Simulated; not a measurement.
# O6Rb2Hg2, B3LYP: a self-consistent calculation at fixed positions

Program: an electronic-structure code (development build), plane waves with its own PAW datasets. The cell is a known structure type with other elements put in, at an estimated volume. It was generated, and needn't be a real material.

## Input

Lengths are in Å, energies in eV and positions fractional. Keys for the starting density, mixing and convergence are left out.

```yaml
crystal:
  lattice:
    - [3.05881, 5.298013, 0.0]
    - [-3.05881, 5.298013, 0.0]
    - [-3.05881, 1.766, 5.158213]
  atoms:
    - { symbol: O, position: [0.665, 0.085, 0.75] }
    - { symbol: O, position: [0.25, 0.915, 0.75] }
    - { symbol: O, position: [0.835, 0.5, 0.75] }
    - { symbol: O, position: [0.75, 0.085, 0.25] }
    - { symbol: O, position: [0.335, 0.915, 0.25] }
    - { symbol: O, position: [0.165, 0.5, 0.25] }
    - { symbol: Rb, position: [0.0, 0.0, 0.0] }
    - { symbol: Rb, position: [0.5, 0.0, 0.5] }
    - { symbol: Hg, position: [0.25, 0.5, 0.75] }
    - { symbol: Hg, position: [0.75, 0.5, 0.25] }
kpoints:
  mp_grid: { grid: [2, 3, 2], shift: [0, 0, 0] }
magnetization:
  spin_polarized: false
scf:
  occupations: { method: fermi_dirac }
hamiltonian:
  pseudopotentials: { kind: paw }
  xc: b3lyp
basis:
  ecutwfc: 420
```

## Result

The hybrid ran on the mesh above. Its free energy and density were then corrected to a 4×4×4 mesh, by adding the change that a BLYP run showed between the two meshes.

- Free energy: -37605.1150 eV per cell, -3760.5115 eV per atom (its zero depends on the PAW datasets)
- Valence electrons: 94
- k-points at the start of the run: 8
- Spin: not polarised

Electrons near each atom are the smooth valence density's integral over a sphere (radii in Å: O 0.95, Rb 1.40, Hg 1.40). The spheres may overlap, only waves up to 11 Å⁻¹ are summed, and the values aren't ionic charges.

| Atom | Electrons |
|---|---|
| O 1 | 5.41 |
| O 2 | 5.40 |
| O 3 | 5.41 |
| O 4 | 5.40 |
| O 5 | 5.41 |
| O 6 | 5.41 |
| Rb 7 | 7.76 |
| Rb 8 | 7.76 |
| Hg 9 | 18.15 |
| Hg 10 | 18.15 |

Long-wave Fourier components of the smooth valence density, as its integral over the cell times exp(-iG·r), in electrons:

| h k l | d, Å | Re | Im |
|---|---|---|---|
| 1 1 1 | 4.371 | -11.8 | 0.00 |
| 0 1 0 | 4.371 | -11.8 | 0.00 |
| 1 0 -1 | 4.371 | -11.8 | 0.00 |
| 0 1 2 | 3.124 | 27.6 | 0.00 |
| 1 0 1 | 3.124 | 27.5 | 0.00 |
| 1 1 -1 | 3.124 | 27.5 | 0.00 |
| 1 2 1 | 3.059 | 22.5 | 0.00 |
| 2 1 0 | 3.059 | 22.5 | 0.00 |
| 1 -1 -1 | 3.059 | 22.5 | 0.00 |
| 1 2 0 | 2.631 | 15.2 | 0.00 |
| 1 2 2 | 2.631 | -15.2 | 0.00 |
| 1 -1 0 | 2.631 | -15.2 | 0.00 |
| 1 -1 -2 | 2.631 | 15.2 | 0.00 |
| 2 1 1 | 2.631 | 15.2 | 0.00 |

This state isn't known to be the ground state.
